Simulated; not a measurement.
# Al2LuSi2, a composed functional: a self-consistent calculation at fixed positions

Program: an electronic-structure code (development build), plane waves with its own PAW datasets. The cell is a known structure type with other elements put in, at an estimated volume. It was generated, and needn't be a real material.

## Input

Lengths are in Å, energies in eV and positions fractional. Keys for the starting density, mixing and convergence are left out.

```yaml
crystal:
  lattice:
    - [4.143261, 0.0, 0.0]
    - [-2.071631, 3.588174, 0.0]
    - [0.0, 0.0, 6.588383]
  atoms:
    - { symbol: Al, position: [0.3333, 0.6667, 0.6415] }
    - { symbol: Al, position: [0.6667, 0.3333, 0.3585] }
    - { symbol: Lu, position: [0.0, 0.0, 0.0] }
    - { symbol: Si, position: [0.3333, 0.6667, 0.25137] }
    - { symbol: Si, position: [0.6667, 0.3333, 0.74863] }
kpoints:
  mp_grid: { grid: [3, 3, 2], shift: [0, 0, 0] }
magnetization:
  spin_polarized: false
scf:
  occupations: { method: gaussian, width: 0.1592 }
hamiltonian:
  pseudopotentials: { kind: paw }
  xc:
    exchange: pbe
    correlation: pbe
    exx: { coeff: 0.259, omega: 0.261 }
basis:
  ecutwfc: 420
```

## Result

The hybrid ran on the mesh above. Its free energy and density were then corrected to a 5×5×3 mesh, by adding the change that a PBE run showed between the two meshes.

- Free energy: -17082.2819 eV per cell, -3416.4564 eV per atom (its zero depends on the PAW datasets)
- Valence electrons: 39
- k-points at the start of the run: 8
- Spin: not polarised

Electrons near each atom are the smooth valence density's integral over a sphere (radii in Å: Al 1.40, Lu 1.40, Si 1.40). The spheres may overlap, only waves up to 11 Å⁻¹ are summed, and the values aren't ionic charges.

| Atom | Electrons |
|---|---|
| Al 1 | 2.18 |
| Al 2 | 2.18 |
| Lu 3 | 22.84 |
| Si 4 | 3.57 |
| Si 5 | 3.57 |

Long-wave Fourier components of the smooth valence density, as its integral over the cell times exp(-iG·r), in electrons:

| h k l | d, Å | Re | Im |
|---|---|---|---|
| 0 0 1 | 6.588 | 19.9 | 0.00 |
| 0 1 0 | 3.588 | 16.2 | 0.00 |
| 1 0 0 | 3.588 | 16.2 | 0.00 |
| 1 -1 0 | 3.588 | 16.2 | 0.00 |
| 0 0 2 | 3.294 | 14.8 | 0.00 |
| 1 0 1 | 3.151 | 16.6 | 0.00 |
| 1 0 -1 | 3.151 | 19.4 | 0.00 |
| 0 1 1 | 3.151 | 19.4 | 0.00 |
| 0 1 -1 | 3.151 | 16.6 | 0.00 |
| 1 -1 1 | 3.151 | 19.4 | 0.00 |
| 1 -1 -1 | 3.151 | 16.6 | 0.00 |
| 0 1 2 | 2.427 | 15.4 | 0.00 |
| 0 1 -2 | 2.427 | 15.3 | 0.00 |
| 1 0 2 | 2.427 | 15.3 | 0.00 |

This state isn't known to be the ground state.
